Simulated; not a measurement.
# CeS, r2SCAN: a self-consistent calculation at fixed positions

Program: an electronic-structure code (development build), plane waves with its own PAW datasets. The cell is a known structure type with other elements put in, at an estimated volume. It was generated, and needn't be a real material.

## Input

Lengths are in Å, energies in eV and positions fractional. Keys for the starting density, mixing and convergence are left out.

```yaml
crystal:
  lattice:
    - [0.0, 2.94708, 2.94708]
    - [2.94708, 0.0, 2.94708]
    - [2.94708, 2.94708, 0.0]
  atoms:
    - { symbol: Ce, position: [0.0, 0.0, 0.0] }
    - { symbol: S, position: [0.5, 0.5, 0.5] }
kpoints:
  mp_grid: { grid: [5, 5, 5], shift: [0.0, 0.0, 0.0] }
magnetization:
  spin_polarized: false
scf:
  occupations: { method: fermi_dirac }
  lower_state_search: standard
hamiltonian:
  pseudopotentials: { kind: paw }
  xc: r2scan
basis:
  ecutwfc: 500
```

## Result

- Free energy: -7499.9642 eV per cell, -3749.9821 eV per atom (its zero depends on the PAW datasets)
- Energy extrapolated to zero smearing: -7499.8672 eV per cell
- Valence electrons: 18
- k-points at the start of the run: 10
- Spin: not polarised

Electrons near each atom are the smooth valence density's integral over a sphere (radii in Å: Ce 1.40, S 1.32). The spheres may overlap, only waves up to 11 Å⁻¹ are summed, and the values aren't ionic charges.

| Atom | Electrons |
|---|---|
| Ce 1 | 9.28 |
| S 2 | 5.42 |

Long-wave Fourier components of the smooth valence density, as its integral over the cell times exp(-iG·r), in electrons:

| h k l | d, Å | Re | Im |
|---|---|---|---|
| 0 0 1 | 3.403 | 2.29 | 0.00 |
| 0 1 0 | 3.403 | 2.29 | 0.00 |
| 1 0 0 | 3.403 | 2.29 | 0.00 |
| 1 1 1 | 3.403 | 2.29 | 0.00 |
| 0 1 1 | 2.947 | 6.97 | 0.00 |
| 1 0 1 | 2.947 | 6.97 | 0.00 |
| 1 1 0 | 2.947 | 6.97 | 0.00 |
| 0 1 -1 | 2.084 | 2.78 | 0.00 |
| 1 0 -1 | 2.084 | 2.78 | 0.00 |
| 1 1 2 | 2.084 | 2.78 | 0.00 |
| 1 2 1 | 2.084 | 2.78 | 0.00 |
| 1 -1 0 | 2.084 | 2.78 | 0.00 |
| 2 1 1 | 2.084 | 2.78 | 0.00 |
| 0 1 2 | 1.777 | 0.45 | 0.00 |

This state isn't known to be the ground state.
